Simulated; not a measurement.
# LuSi2Ru2, PBE: a self-consistent calculation at fixed positions

Program: an electronic-structure code (development build), plane waves with its own PAW datasets. The cell matches entry 1538190 of the Crystallography Open Database, at 0.985 times its volume per atom.

## Input

Lengths are in Å, energies in eV and positions fractional. Keys for the starting density, mixing and convergence are left out.

```yaml
crystal:
  lattice:
    - [0.0, 4.114315, 0.0]
    - [4.114315, 0.0, 0.0]
    - [2.057157, 2.057157, -4.684103]
  atoms:
    - { symbol: Lu, position: [0.0, 0.0, 0.0] }
    - { symbol: Si, position: [0.378, 0.378, 0.244] }
    - { symbol: Si, position: [0.622, 0.622, 0.756] }
    - { symbol: Ru, position: [0.75, 0.25, 0.5] }
    - { symbol: Ru, position: [0.25, 0.75, 0.5] }
kpoints:
  mp_grid: { grid: [5, 5, 4], shift: [0.0, 0.0, 0.5] }
magnetization:
  spin_polarized: false
scf:
  occupations: { method: fermi_dirac }
  lower_state_search: "off"
hamiltonian:
  pseudopotentials: { kind: paw }
  xc: pbe
basis:
  ecutwfc: 420
```

## Result

- Free energy: -27765.6085 eV per cell, -5553.1217 eV per atom (its zero depends on the PAW datasets)
- Energy extrapolated to zero smearing: -27765.5685 eV per cell
- Valence electrons: 65
- k-points at the start of the run: 30
- Spin: not polarised

Electrons near each atom are the smooth valence density's integral over a sphere (radii in Å: Lu 1.40, Si 1.40, Ru 1.40). The spheres may overlap, only waves up to 11 Å⁻¹ are summed, and the values aren't ionic charges.

| Atom | Electrons |
|---|---|
| Lu 1 | 22.85 |
| Si 2 | 4.12 |
| Si 3 | 4.12 |
| Ru 4 | 15.52 |
| Ru 5 | 15.52 |

Long-wave Fourier components of the smooth valence density, as its integral over the cell times exp(-iG·r), in electrons:

| h k l | d, Å | Re | Im |
|---|---|---|---|
| 0 0 1 | 4.684 | -4.77 | 0.00 |
| 0 1 0 | 3.767 | 16.7 | 0.00 |
| 0 1 1 | 3.767 | 16.7 | 0.00 |
| 1 0 0 | 3.767 | 16.7 | 0.00 |
| 1 0 1 | 3.767 | 16.7 | 0.00 |
| 1 1 1 | 2.909 | 0.05 | 0.00 |
| 1 -1 0 | 2.909 | 0.04 | 0.00 |
| 0 1 2 | 2.487 | 15.9 | 0.00 |
| 0 1 -1 | 2.487 | 15.9 | 0.00 |
| 1 0 2 | 2.487 | 15.9 | 0.00 |
| 1 0 -1 | 2.487 | 15.9 | 0.00 |
| 1 1 0 | 2.471 | 30.8 | 0.00 |
| 1 -1 1 | 2.471 | 30.8 | 0.00 |
| 1 1 2 | 2.471 | 30.8 | 0.00 |

This state isn't known to be the ground state.
